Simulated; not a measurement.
# VC, a composed functional: a self-consistent calculation at fixed positions

Program: an electronic-structure code (development build), plane waves with its own PAW datasets. The cell is a known structure type with other elements put in, then strained and with its atoms displaced. It was generated, and needn't be a real material.

## Input

Lengths are in Å, energies in eV and positions fractional. Keys for the starting density, mixing and convergence are left out.

```yaml
crystal:
  lattice:
    - [2.801224, -5.0e-05, -6.7e-05]
    - [-1.400655, 2.425761, -5.5e-05]
    - [-6.5e-05, -0.0001, 2.736231]
  atoms:
    - { symbol: V, position: [0.031816, 0.995577, 0.985853] }
    - { symbol: C, position: [0.668577, 0.30264, 0.555684] }
kpoints:
  mp_grid: { grid: [5, 5, 5], shift: [0, 0, 0] }
magnetization:
  spin_polarized: false
scf:
  occupations: { method: fermi_dirac }
hamiltonian:
  pseudopotentials: { kind: paw }
  xc:
    exchange: pbe
    correlation: pbe
    exx: { coeff: 0.131, omega: 0.21 }
basis:
  ecutwfc: 420
```

## Result

The hybrid ran on the mesh above. Its free energy and density were then corrected to a 7×7×7 mesh, by adding the change that a PBE run showed between the two meshes.

- Free energy: -3162.5392 eV per cell, -1581.2696 eV per atom (its zero depends on the PAW datasets)
- Valence electrons: 17
- k-points at the start of the run: 63
- Spin: not polarised

Electrons near each atom are the smooth valence density's integral over a sphere (radii in Å: V 1.40, C 1.06). The spheres may overlap, only waves up to 11 Å⁻¹ are summed, and the values aren't ionic charges.

| Atom | Electrons |
|---|---|
| V 1 | 13.09 |
| C 2 | 3.98 |

Long-wave Fourier components of the smooth valence density, as the integral over the cell of the density times exp(-iG·r), in electrons:

| h k l | d, Å | Re | Im |
|---|---|---|---|
| 0 0 1 | 2.736 | 5.62 | 1.49 |
| 1 -1 0 | 2.426 | 5.61 | -2.94 |
| 1 0 0 | 2.426 | 5.94 | 0.19 |
| 0 1 0 | 2.426 | 6.41 | -1.53 |
| 1 0 -1 | 1.815 | 5.50 | -1.94 |
| 1 -1 -1 | 1.815 | 5.04 | -0.71 |
| 1 -1 1 | 1.815 | 5.75 | -0.31 |
| 0 1 -1 | 1.815 | 4.92 | 0.59 |
| 1 0 1 | 1.815 | 5.08 | -1.43 |
| 0 1 1 | 1.815 | 5.56 | 1.26 |
| 2 -1 0 | 1.401 | 3.25 | -1.40 |
| 1 -2 0 | 1.401 | 3.47 | -0.96 |
| 1 1 0 | 1.401 | 3.52 | -0.49 |
| 0 0 2 | 1.368 | 3.18 | 0.34 |

This state isn't known to be the ground state.
